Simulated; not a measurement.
# Bi2F6KMo, PBE: a self-consistent calculation at fixed positions

Program: an electronic-structure code (development build), plane waves with its own PAW datasets. The cell is a known structure type with other elements put in, then strained and with its atoms displaced. It was generated, and needn't be a real material.

## Input

Lengths are in Å, energies in eV and positions fractional. Keys for the starting density, mixing and convergence are left out.

```yaml
crystal:
  lattice:
    - [0.030446, 4.471535, 4.357638]
    - [4.454809, 0.032575, 4.355509]
    - [4.52402, 4.538618, -0.036637]
  atoms:
    - { symbol: Bi, position: [0.248201, 0.263289, 0.269605] }
    - { symbol: Bi, position: [0.751035, 0.734544, 0.752068] }
    - { symbol: F, position: [0.748727, 0.244834, 0.220056] }
    - { symbol: F, position: [0.199988, 0.764907, 0.214437] }
    - { symbol: F, position: [0.265844, 0.711634, 0.796522] }
    - { symbol: F, position: [0.758743, 0.213956, 0.780519] }
    - { symbol: F, position: [0.198321, 0.22279, 0.822121] }
    - { symbol: F, position: [0.75765, 0.788505, 0.221971] }
    - { symbol: K, position: [0.507567, 0.48673, 0.492054] }
    - { symbol: Mo, position: [0.96663, 0.028706, 0.994497] }
kpoints:
  mp_grid: { grid: [4, 4, 4], shift: [0.5, 0.0, 0.5] }
magnetization:
  spin_polarized: false
scf:
  occupations: { method: fermi_dirac }
  lower_state_search: "off"
hamiltonian:
  pseudopotentials: { kind: paw }
  xc: pbe
basis:
  ecutwfc: 420
```

## Result

- Free energy: -36135.1486 eV per cell, -3613.5149 eV per atom (its zero depends on the PAW datasets)
- Energy extrapolated to zero smearing: -36134.9590 eV per cell
- Valence electrons: 95
- k-points at the start of the run: 32
- Spin: not polarised

Electrons near each atom are the smooth valence density's integral over a sphere (radii in Å: Bi 1.40, F 0.96, K 1.40, Mo 1.40). The spheres may overlap, only waves up to 11 Å⁻¹ are summed, and the values aren't ionic charges.

| Atom | Electrons |
|---|---|
| Bi 1 | 12.57 |
| Bi 2 | 12.57 |
| F 3 | 6.70 |
| F 4 | 6.67 |
| F 5 | 6.63 |
| F 6 | 6.73 |
| F 7 | 6.73 |
| F 8 | 6.71 |
| K 9 | 7.99 |
| Mo 10 | 13.12 |

Long-wave Fourier components of the smooth valence density, as its integral over the cell times exp(-iG·r), in electrons:

| h k l | d, Å | Re | Im |
|---|---|---|---|
| 0 0 1 | 5.199 | 12.2 | -0.53 |
| 1 1 1 | 5.141 | 13.3 | 0.61 |
| 1 0 0 | 5.097 | 7.77 | 3.21 |
| 0 1 0 | 5.093 | 4.87 | -2.62 |
| 1 0 1 | 4.488 | 8.03 | 1.01 |
| 0 1 1 | 4.473 | 7.78 | -1.47 |
| 1 1 0 | 4.375 | 8.67 | 2.71 |
| 1 1 2 | 3.204 | 20.1 | -4.60 |
| 0 1 -1 | 3.145 | 19.7 | 0.20 |
| 1 0 -1 | 3.141 | 20.0 | 0.54 |
| 1 -1 0 | 3.134 | 18.4 | 5.51 |
| 2 1 1 | 3.121 | 19.6 | -3.17 |
| 1 2 1 | 3.114 | 17.9 | 0.98 |
| 1 0 2 | 2.724 | 7.20 | -0.85 |

This state isn't known to be the ground state.
